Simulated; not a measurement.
# O4Al2Cl5, r2SCAN: a self-consistent calculation at fixed positions

Program: an electronic-structure code (development build), plane waves with its own PAW datasets. The cell is a known structure type with other elements put in, at an estimated volume, with no exact symmetry. It was generated, and needn't be a real material.

## Input

Lengths are in Å, energies in eV and positions fractional. Keys for the starting density, mixing and convergence are left out.

```yaml
crystal:
  lattice:
    - [5.770806, 0.0, 0.0]
    - [-0.523845, 5.987551, 0.0]
    - [-1.395087, 2.514624, 7.229003]
  atoms:
    - { symbol: O, position: [0.126, 0.462, 0.532] }
    - { symbol: Al, position: [0.3456, 0.5362, 0.4391] }
    - { symbol: Cl, position: [0.5956, 0.7019, 0.5981] }
    - { symbol: Cl, position: [0.9508, 0.0316, 0.2733] }
    - { symbol: Cl, position: [0.1546, 0.8725, 0.803] }
    - { symbol: O, position: [0.51, 0.291, 0.439] }
    - { symbol: Cl, position: [0.7808, 0.6601, 0.0717] }
    - { symbol: O, position: [0.856, 0.213, 0.848] }
    - { symbol: O, position: [0.311, 0.741, 0.209] }
    - { symbol: Al, position: [0.0, 0.0, 0.0] }
    - { symbol: Cl, position: [0.3276, 0.2342, 0.0077] }
kpoints:
  mp_grid: { grid: [3, 3, 3], shift: [0.5, 0.5, 0.5] }
magnetization:
  spin_polarized: false
scf:
  occupations: { method: fermi_dirac }
  lower_state_search: "off"
hamiltonian:
  pseudopotentials: { kind: paw }
  xc: r2scan
total_charge: 2
basis:
  ecutwfc: 500
```

## Result

- Free energy: -8760.8205 eV per cell, -796.4382 eV per atom (its zero depends on the PAW datasets)
- Energy extrapolated to zero smearing: -8760.4038 eV per cell
- Valence electrons: 63
- k-points at the start of the run: 14
- Spin: not polarised

Electrons near each atom are the smooth valence density's integral over a sphere (radii in Å: O 0.95, Al 1.40, Cl 1.28). The spheres may overlap, only waves up to 11 Å⁻¹ are summed, and the values aren't ionic charges.

| Atom | Electrons |
|---|---|
| O 1 | 5.47 |
| Al 2 | 4.66 |
| Cl 3 | 5.93 |
| Cl 4 | 5.89 |
| Cl 5 | 5.87 |
| O 6 | 5.23 |
| Cl 7 | 5.90 |
| O 8 | 5.41 |
| O 9 | 5.36 |
| Al 10 | 3.61 |
| Cl 11 | 5.85 |

Long-wave Fourier components of the smooth valence density, as its integral over the cell times exp(-iG·r), in electrons:

| h k l | d, Å | Re | Im |
|---|---|---|---|
| 0 0 1 | 7.229 | 1.68 | -2.25 |
| 1 0 0 | 5.675 | 2.89 | -4.85 |
| 0 1 0 | 5.655 | -0.47 | 1.32 |
| 0 1 1 | 5.397 | 11.9 | -0.06 |
| 1 0 -1 | 4.857 | 8.78 | -1.15 |
| 1 -1 -1 | 4.233 | 2.68 | -3.94 |
| 1 0 1 | 4.153 | 4.22 | 4.29 |
| 1 -1 0 | 4.065 | 5.94 | 1.38 |
| 1 1 0 | 3.949 | 7.47 | -0.34 |
| 0 1 -1 | 3.878 | 5.72 | 0.75 |
| 1 1 1 | 3.652 | 5.39 | -7.05 |
| 0 1 2 | 3.635 | 1.19 | -1.42 |
| 0 0 2 | 3.615 | 4.42 | 0.23 |
| 1 -1 -2 | 3.346 | 3.52 | 0.07 |

This state isn't known to be the ground state.
